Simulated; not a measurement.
# Cm2Cl6, PBE: a self-consistent calculation at fixed positions

Program: an electronic-structure code (development build), plane waves with its own PAW datasets. The cell is disordered. It was generated, and needn't be a real material.

## Input

Lengths are in Å, energies in eV and positions fractional. Keys for the starting density, mixing and convergence are left out.

```yaml
crystal:
  lattice:
    - [7.241437, -0.61928, -0.414145]
    - [-0.55022, 5.143138, 0.727383]
    - [0.137265, 0.379018, 5.398612]
  atoms:
    - { symbol: Cm, position: [0.587989, 0.750398, 0.846094] }
    - { symbol: Cm, position: [0.005665, 0.232488, 0.864945] }
    - { symbol: Cl, position: [0.285524, 0.047538, 0.547301] }
    - { symbol: Cl, position: [0.422463, 0.17226, 0.083637] }
    - { symbol: Cl, position: [0.640048, 0.311628, 0.586285] }
    - { symbol: Cl, position: [0.394995, 0.568842, 0.37018] }
    - { symbol: Cl, position: [0.874102, 0.557808, 0.23718] }
    - { symbol: Cl, position: [0.189553, 0.75241, 0.00469] }
kpoints:
  mp_grid: { grid: [3, 4, 4], shift: [0.0, 0.5, 0.0] }
magnetization:
  spin_polarized: false
scf:
  occupations: { method: fermi_dirac }
  lower_state_search: "off"
hamiltonian:
  pseudopotentials: { kind: paw }
  xc: pbe
basis:
  ecutwfc: 420
```

## Result

- Free energy: -38861.8253 eV per cell, -4857.7282 eV per atom (its zero depends on the PAW datasets)
- Energy extrapolated to zero smearing: -38861.0296 eV per cell
- Valence electrons: 78
- k-points at the start of the run: 24
- Spin: not polarised

Electrons near each atom are the smooth valence density's integral over a sphere (radii in Å: Cm 1.40, Cl 1.28). The spheres may overlap, only waves up to 11 Å⁻¹ are summed, and the values aren't ionic charges.

| Atom | Electrons |
|---|---|
| Cm 1 | 15.34 |
| Cm 2 | 15.36 |
| Cl 3 | 6.19 |
| Cl 4 | 6.21 |
| Cl 5 | 6.24 |
| Cl 6 | 6.22 |
| Cl 7 | 6.20 |
| Cl 8 | 6.23 |

Long-wave Fourier components of the smooth valence density, as its integral over the cell times exp(-iG·r), in electrons:

| h k l | d, Å | Re | Im |
|---|---|---|---|
| 1 0 0 | 7.138 | -6.88 | -1.79 |
| 0 0 1 | 5.298 | 14.3 | 14.1 |
| 0 1 0 | 5.016 | -2.74 | -1.73 |
| 1 -1 0 | 4.537 | 2.08 | 6.86 |
| 1 0 1 | 4.261 | 1.31 | 0.90 |
| 1 0 -1 | 4.248 | 12.7 | 0.46 |
| 0 1 1 | 4.077 | 5.75 | 12.1 |
| 1 -1 -1 | 3.802 | 17.5 | 6.57 |
| 1 1 0 | 3.776 | -2.37 | -20.9 |
| 2 0 0 | 3.569 | 11.9 | -4.19 |
| 1 1 1 | 3.325 | 9.68 | -7.31 |
| 0 1 -1 | 3.323 | -0.38 | -3.74 |
| 2 -1 0 | 3.216 | -9.78 | 5.39 |
| 1 -1 1 | 3.174 | -14.4 | 15.7 |

This state isn't known to be the ground state.
